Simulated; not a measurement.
# Ge4Sm2, LDA: a self-consistent calculation at fixed positions

Program: an electronic-structure code (development build), plane waves with its own PAW datasets. The cell is a known structure type with other elements put in, at an estimated volume. It was generated, and needn't be a real material.

## Input

Lengths are in Å, energies in eV and positions fractional. Keys for the starting density, mixing and convergence are left out.

```yaml
crystal:
  lattice:
    - [0.0, 4.208699, 0.0]
    - [4.208699, 0.0, 0.0]
    - [2.10435, 2.10435, -6.94347]
  atoms:
    - { symbol: Ge, position: [0.4167, 0.4167, 0.1666] }
    - { symbol: Ge, position: [0.1667, 0.6667, 0.6666] }
    - { symbol: Ge, position: [0.3333, 0.8333, 0.3334] }
    - { symbol: Ge, position: [0.5833, 0.5833, 0.8334] }
    - { symbol: Sm, position: [0.0, 0.0, 0.0] }
    - { symbol: Sm, position: [0.75, 0.25, 0.5] }
kpoints:
  mp_grid: { grid: [5, 5, 3], shift: [0.5, 0.5, 0.5] }
magnetization:
  spin_polarized: false
scf:
  occupations: { method: cold, width: 0.0266 }
  lower_state_search: "off"
hamiltonian:
  pseudopotentials: { kind: paw }
  xc: lda
basis:
  ecutwfc: 420
```

## Result

- Free energy: -32954.3076 eV per cell, -5492.3846 eV per atom (its zero depends on the PAW datasets)
- Energy extrapolated to zero smearing: -32954.3047 eV per cell
- Valence electrons: 88
- k-points at the start of the run: 24
- Spin: not polarised

Electrons near each atom are the smooth valence density's integral over a sphere (radii in Å: Ge 1.40, Sm 1.40). The spheres may overlap, only waves up to 11 Å⁻¹ are summed, and the values aren't ionic charges.

| Atom | Electrons |
|---|---|
| Ge 1 | 13.34 |
| Ge 2 | 13.34 |
| Ge 3 | 13.34 |
| Ge 4 | 13.34 |
| Sm 5 | 13.78 |
| Sm 6 | 13.78 |

Long-wave Fourier components of the smooth valence density, as its integral over the cell times exp(-iG·r), in electrons:

| h k l | d, Å | Re | Im |
|---|---|---|---|
| 0 1 0 | 4.028 | -8.33 | 8.33 |
| 0 1 1 | 4.028 | -8.33 | -8.33 |
| 1 0 0 | 4.028 | -8.33 | -8.33 |
| 1 0 1 | 4.028 | -8.33 | 8.33 |
| 0 0 2 | 3.472 | -1.26 | 0.00 |
| 0 1 2 | 3.114 | 8.90 | -8.90 |
| 0 1 -1 | 3.114 | 8.90 | 8.90 |
| 1 0 2 | 3.114 | 8.90 | 8.90 |
| 1 0 -1 | 3.114 | 8.90 | -8.90 |
| 1 1 2 | 2.735 | 34.0 | 0.00 |
| 1 -1 1 | 2.735 | 34.0 | 0.00 |
| 1 -1 -1 | 2.735 | 34.0 | 0.00 |
| 1 1 0 | 2.735 | 34.0 | 0.00 |
| 0 1 -2 | 2.318 | 20.6 | -20.6 |

This state isn't known to be the ground state.
